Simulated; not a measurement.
# Si4Nb4Ir4, a composed functional: a self-consistent calculation at fixed positions

Program: an electronic-structure code (development build), plane waves with its own PAW datasets. The cell is strained, with displaced atoms. It was generated, and needn't be a real material.

## Input

Lengths are in Å, energies in eV and positions fractional. Keys for the starting density, mixing and convergence are left out.

```yaml
crystal:
  lattice:
    - [6.318998, 0.009212, 0.013385]
    - [0.005451, 3.80015, -0.016976]
    - [0.01519, -0.032553, 7.008116]
  atoms:
    - { symbol: Si, position: [0.724801, 0.247221, 0.372815] }
    - { symbol: Si, position: [0.768021, 0.765678, 0.883509] }
    - { symbol: Si, position: [0.242319, 0.247284, 0.11386] }
    - { symbol: Si, position: [0.268471, 0.75343, 0.626551] }
    - { symbol: Nb, position: [0.970537, 0.24463, 0.671629] }
    - { symbol: Nb, position: [0.528928, 0.745655, 0.1788] }
    - { symbol: Nb, position: [0.48475, 0.251377, 0.83129] }
    - { symbol: Nb, position: [0.029847, 0.75382, 0.328221] }
    - { symbol: Ir, position: [0.351569, 0.269107, 0.434495] }
    - { symbol: Ir, position: [0.145695, 0.750507, 0.936999] }
    - { symbol: Ir, position: [0.859583, 0.245687, 0.058742] }
    - { symbol: Ir, position: [0.643868, 0.737522, 0.560462] }
kpoints:
  mp_grid: { grid: [3, 5, 3], shift: [0.5, 0.5, 0.5] }
magnetization:
  spin_polarized: false
scf:
  occupations: { method: fermi_dirac }
  lower_state_search: "off"
hamiltonian:
  pseudopotentials: { kind: paw }
  xc:
    exchange: { pbe: { weight: 1.0, kappa: 0.484, mu: 0.2284 } }
    correlation: pbe
basis:
  ecutwfc: 420
```

## Result

- Free energy: -68465.7077 eV per cell, -5705.4756 eV per atom (its zero depends on the PAW datasets)
- Energy extrapolated to zero smearing: -68465.6371 eV per cell
- Valence electrons: 136
- k-points at the start of the run: 23
- Spin: not polarised

Electrons near each atom are the smooth valence density's integral over a sphere (radii in Å: Si 1.40, Nb 1.40, Ir 1.40). The spheres may overlap, only waves up to 11 Å⁻¹ are summed, and the values aren't ionic charges.

| Atom | Electrons |
|---|---|
| Si 1 | 4.49 |
| Si 2 | 4.53 |
| Si 3 | 4.49 |
| Si 4 | 4.46 |
| Nb 5 | 11.48 |
| Nb 6 | 11.56 |
| Nb 7 | 11.53 |
| Nb 8 | 11.46 |
| Ir 9 | 16.54 |
| Ir 10 | 16.57 |
| Ir 11 | 16.57 |
| Ir 12 | 16.52 |

Long-wave Fourier components of the smooth valence density, as the integral over the cell of the density times exp(-iG·r), in electrons:

| h k l | d, Å | Re | Im |
|---|---|---|---|
| 0 0 1 | 7.008 | 0.22 | -0.38 |
| 1 0 0 | 6.319 | -0.04 | 0.31 |
| 1 0 1 | 4.703 | 12.6 | 0.79 |
| 1 0 -1 | 4.683 | 14.4 | -0.33 |
| 0 1 0 | 3.800 | -1.55 | 0.04 |
| 0 0 2 | 3.504 | 15.0 | 1.55 |
| 0 1 -1 | 3.353 | -4.09 | -1.14 |
| 0 1 1 | 3.328 | 8.24 | -0.33 |
| 1 1 0 | 3.261 | 2.75 | 0.36 |
| 1 -1 0 | 3.252 | 1.70 | 0.99 |
| 2 0 0 | 3.159 | 11.8 | -1.17 |
| 1 0 2 | 3.070 | 22.4 | -0.70 |
| 1 0 -2 | 3.059 | -20.7 | 0.51 |
| 1 1 -1 | 2.963 | 22.1 | -0.50 |

This state isn't known to be the ground state.
